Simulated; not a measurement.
# LaHg2O4I, r2SCAN: a self-consistent calculation at fixed positions

Program: an electronic-structure code (development build), plane waves with its own PAW datasets. The cell is a known structure type with other elements put in, then strained and with its atoms displaced. It was generated, and needn't be a real material.

## Input

Lengths are in Å, energies in eV and positions fractional. Keys for the starting density, mixing and convergence are left out.

```yaml
crystal:
  lattice:
    - [3.87409, 0.008621, -0.070475]
    - [0.008621, 3.960839, -0.062132]
    - [-0.170085, -0.149948, 9.607046]
  atoms:
    - { symbol: La, position: [0.957099, 0.975705, 0.982822] }
    - { symbol: Hg, position: [0.476426, 0.469745, 0.738407] }
    - { symbol: Hg, position: [0.510389, 0.502797, 0.268045] }
    - { symbol: O, position: [0.459869, 0.031139, 0.839707] }
    - { symbol: O, position: [0.038719, 0.466124, 0.851319] }
    - { symbol: O, position: [0.485873, 0.98238, 0.144921] }
    - { symbol: O, position: [0.99894, 0.530618, 0.147982] }
    - { symbol: I, position: [0.987584, 0.004349, 0.484213] }
kpoints:
  mp_grid: { grid: [5, 5, 2], shift: [0.5, 0.0, 0.5] }
magnetization:
  spin_polarized: false
scf:
  occupations: { method: fermi_dirac }
  lower_state_search: "off"
hamiltonian:
  pseudopotentials: { kind: paw }
  xc: r2scan
basis:
  ecutwfc: 500
```

## Result

- Free energy: -43719.3441 eV per cell, -5464.9180 eV per atom (its zero depends on the PAW datasets)
- Energy extrapolated to zero smearing: -43719.2375 eV per cell
- Valence electrons: 92
- k-points at the start of the run: 25
- Spin: not polarised

Electrons near each atom are the smooth valence density's integral over a sphere (radii in Å: La 1.40, Hg 1.40, O 0.95, I 1.40). The spheres may overlap, only waves up to 11 Å⁻¹ are summed, and the values aren't ionic charges.

| Atom | Electrons |
|---|---|
| La 1 | 8.33 |
| Hg 2 | 18.63 |
| Hg 3 | 18.41 |
| O 4 | 5.68 |
| O 5 | 5.67 |
| O 6 | 5.55 |
| O 7 | 5.55 |
| I 8 | 15.02 |

Long-wave Fourier components of the smooth valence density, as its integral over the cell times exp(-iG·r), in electrons:

| h k l | d, Å | Re | Im |
|---|---|---|---|
| 0 0 1 | 9.599 | 3.99 | -0.16 |
| 0 0 2 | 4.799 | -18.6 | 5.10 |
| 0 1 0 | 3.959 | -11.1 | -2.53 |
| 1 0 0 | 3.872 | -11.4 | -1.64 |
| 0 1 -1 | 3.701 | -9.52 | 1.24 |
| 1 0 -1 | 3.636 | -8.14 | -0.31 |
| 0 1 1 | 3.621 | 1.82 | 0.91 |
| 1 0 1 | 3.547 | 1.08 | -1.85 |
| 0 0 3 | 3.200 | -16.4 | -3.45 |
| 0 1 -2 | 3.102 | 36.2 | 1.26 |
| 1 0 -2 | 3.068 | 38.3 | 1.68 |
| 0 1 2 | 3.009 | 40.2 | 4.21 |
| 1 0 2 | 2.962 | 38.8 | 5.71 |
| 1 1 0 | 2.773 | 18.3 | 4.66 |

This state isn't known to be the ground state.
